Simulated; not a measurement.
# Fe2Cl2O2, a composed functional: a self-consistent calculation at fixed positions

Program: an electronic-structure code (development build), plane waves with its own PAW datasets. The cell is strained, with displaced atoms. It was generated, and needn't be a real material.

## Input

Lengths are in Å, energies in eV and positions fractional. Keys for the starting density, mixing and convergence are left out.

```yaml
crystal:
  lattice:
    - [3.851385, -0.016392, -0.119901]
    - [-0.03344, 7.696478, -0.237163]
    - [-0.105512, -0.102306, 3.383539]
  atoms:
    - { symbol: Fe, position: [0.974278, 0.112986, 0.508329] }
    - { symbol: Fe, position: [0.51795, 0.880954, 0.996341] }
    - { symbol: Cl, position: [0.039098, 0.295431, 0.06319] }
    - { symbol: Cl, position: [0.506361, 0.700414, 0.470475] }
    - { symbol: O, position: [0.018868, 0.893146, 0.972331] }
    - { symbol: O, position: [0.516219, 0.096127, 0.485715] }
kpoints:
  mp_grid: { grid: [5, 3, 5], shift: [0.0, 0.0, 0.0] }
magnetization:
  spin_polarized: false
scf:
  occupations: { method: fermi_dirac }
  lower_state_search: "off"
hamiltonian:
  pseudopotentials: { kind: paw }
  xc: { exchange: { rpw86: 0.29, b88: 0.71 }, correlation: lda }
basis:
  ecutwfc: 420
```

## Result

- Free energy: -12406.0647 eV per cell, -2067.6774 eV per atom (its zero depends on the PAW datasets)
- Energy extrapolated to zero smearing: -12405.9484 eV per cell
- Valence electrons: 58
- k-points at the start of the run: 38
- Spin: not polarised

Electrons near each atom are the smooth valence density's integral over a sphere (radii in Å: Fe 1.40, Cl 1.28, O 0.95). The spheres may overlap, only waves up to 11 Å⁻¹ are summed, and the values aren't ionic charges.

| Atom | Electrons |
|---|---|
| Fe 1 | 16.15 |
| Fe 2 | 16.03 |
| Cl 3 | 6.30 |
| Cl 4 | 6.32 |
| O 5 | 5.59 |
| O 6 | 5.64 |

Long-wave Fourier components of the smooth valence density, as its integral over the cell times exp(-iG·r), in electrons:

| h k l | d, Å | Re | Im |
|---|---|---|---|
| 0 1 0 | 7.685 | 27.8 | 0.70 |
| 1 0 0 | 3.846 | -0.22 | 2.49 |
| 0 2 0 | 3.843 | -1.96 | 0.10 |
| 1 -1 0 | 3.455 | 0.29 | 20.7 |
| 1 1 0 | 3.423 | 0.07 | -15.3 |
| 0 0 1 | 3.374 | -0.29 | -1.05 |
| 0 1 -1 | 3.162 | 0.91 | 12.5 |
| 0 1 1 | 3.022 | -1.53 | 15.4 |
| 1 -2 0 | 2.734 | -1.58 | 10.9 |
| 1 2 0 | 2.703 | 2.07 | -9.12 |
| 1 0 -1 | 2.619 | -7.26 | -2.97 |
| 0 2 -1 | 2.616 | -0.81 | 29.9 |
| 0 3 0 | 2.562 | -10.4 | -0.79 |
| 1 1 -1 | 2.510 | -11.5 | -2.37 |

This state isn't known to be the ground state.
